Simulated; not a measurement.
# Sb4Pd4I4, r2SCAN +U: a self-consistent calculation at fixed positions

Program: an electronic-structure code (development build), plane waves with its own PAW datasets. The cell is a known structure type with other elements put in, at an estimated volume. It was generated, and needn't be a real material.

## Input

Lengths are in Å, energies in eV and positions fractional. Keys for the starting density, mixing and convergence are left out.

```yaml
crystal:
  lattice:
    - [7.57799851, 5.66522599, 3.73380143]
    - [6.80089255, -5.66522599, -3.73380143]
    - [-1.11893234, -0.96465839, 3.73380143]
  atoms:
    - { symbol: Sb, position: [0.13422, 0.61915, 0.61913] }
    - { symbol: Sb, position: [0.63422, 0.11915, 0.61913] }
    - { symbol: Sb, position: [0.36578, 0.88085, 0.38087] }
    - { symbol: Sb, position: [0.86578, 0.38085, 0.38087] }
    - { symbol: Pd, position: [0.173985, 0.920465, 0.92048] }
    - { symbol: Pd, position: [0.673985, 0.420465, 0.92048] }
    - { symbol: Pd, position: [0.326015, 0.579535, 0.07952] }
    - { symbol: Pd, position: [0.826015, 0.079535, 0.07952] }
    - { symbol: I, position: [0.418415, 0.218055, 0.21804] }
    - { symbol: I, position: [0.918415, 0.718055, 0.21804] }
    - { symbol: I, position: [0.081585, 0.281945, 0.78196] }
    - { symbol: I, position: [0.581585, 0.781945, 0.78196] }
kpoints:
  mp_grid: { grid: [2, 2, 5], shift: [0.5, 0.5, 0.0] }
magnetization:
  spin_polarized: true
  magnetic_field: -173.12
scf:
  occupations: { method: fermi_dirac, width: 0.0451 }
hamiltonian:
  pseudopotentials: { kind: paw }
  xc: r2scan
  hubbard:
    projectors: all-electron-ortho-atomic
    sites: [{ species: Pd, l: d, u_eff: 1.31 }]
basis:
  ecutwfc: 500
```

## Result

- Free energy: -84048.6823 eV per cell, -7004.0569 eV per atom (its zero depends on the PAW datasets)
- Energy extrapolated to zero smearing: -84048.6724 eV per cell
- Valence electrons: 200
- k-points at the start of the run: 10
- Spin: collinear, with every site's spin moment under 0.01 μB

Electrons near each atom are the smooth valence density's integral over a sphere (radii in Å: Sb 1.40, Pd 1.40, I 1.40). The spheres may overlap, only waves up to 11 Å⁻¹ are summed, and the values aren't ionic charges.

| Atom | Electrons |
|---|---|
| Sb 1 | 12.93 |
| Sb 2 | 12.93 |
| Sb 3 | 12.93 |
| Sb 4 | 12.93 |
| Pd 5 | 17.17 |
| Pd 6 | 17.17 |
| Pd 7 | 17.17 |
| Pd 8 | 17.17 |
| I 9 | 15.07 |
| I 10 | 15.07 |
| I 11 | 15.07 |
| I 12 | 15.07 |

Long-wave Fourier components of the smooth valence density, as its integral over the cell times exp(-iG·r), in electrons:

| h k l | d, Å | Re | Im |
|---|---|---|---|
| 1 1 0 | 6.825 | 16.1 | 0.00 |
| 1 -1 0 | 6.419 | -35.0 | 0.00 |
| 2 0 0 | 5.076 | -12.4 | 0.00 |
| 0 2 0 | 4.357 | -13.4 | 0.00 |
| 1 1 -1 | 3.734 | 10.6 | 0.00 |
| 1 -1 1 | 3.734 | 10.6 | 0.00 |
| 0 0 1 | 3.648 | 26.2 | 0.00 |
| 0 2 -1 | 3.645 | 26.2 | 0.00 |
| 2 2 0 | 3.412 | -25.8 | 0.00 |
| 3 1 0 | 3.223 | -51.7 | 0.00 |
| 2 -2 0 | 3.210 | -47.4 | 0.00 |
| 3 -1 0 | 3.091 | 9.89 | 0.00 |
| 2 0 1 | 2.999 | 59.3 | 0.00 |
| 2 2 -1 | 2.998 | 59.2 | 0.00 |

This state isn't known to be the ground state.
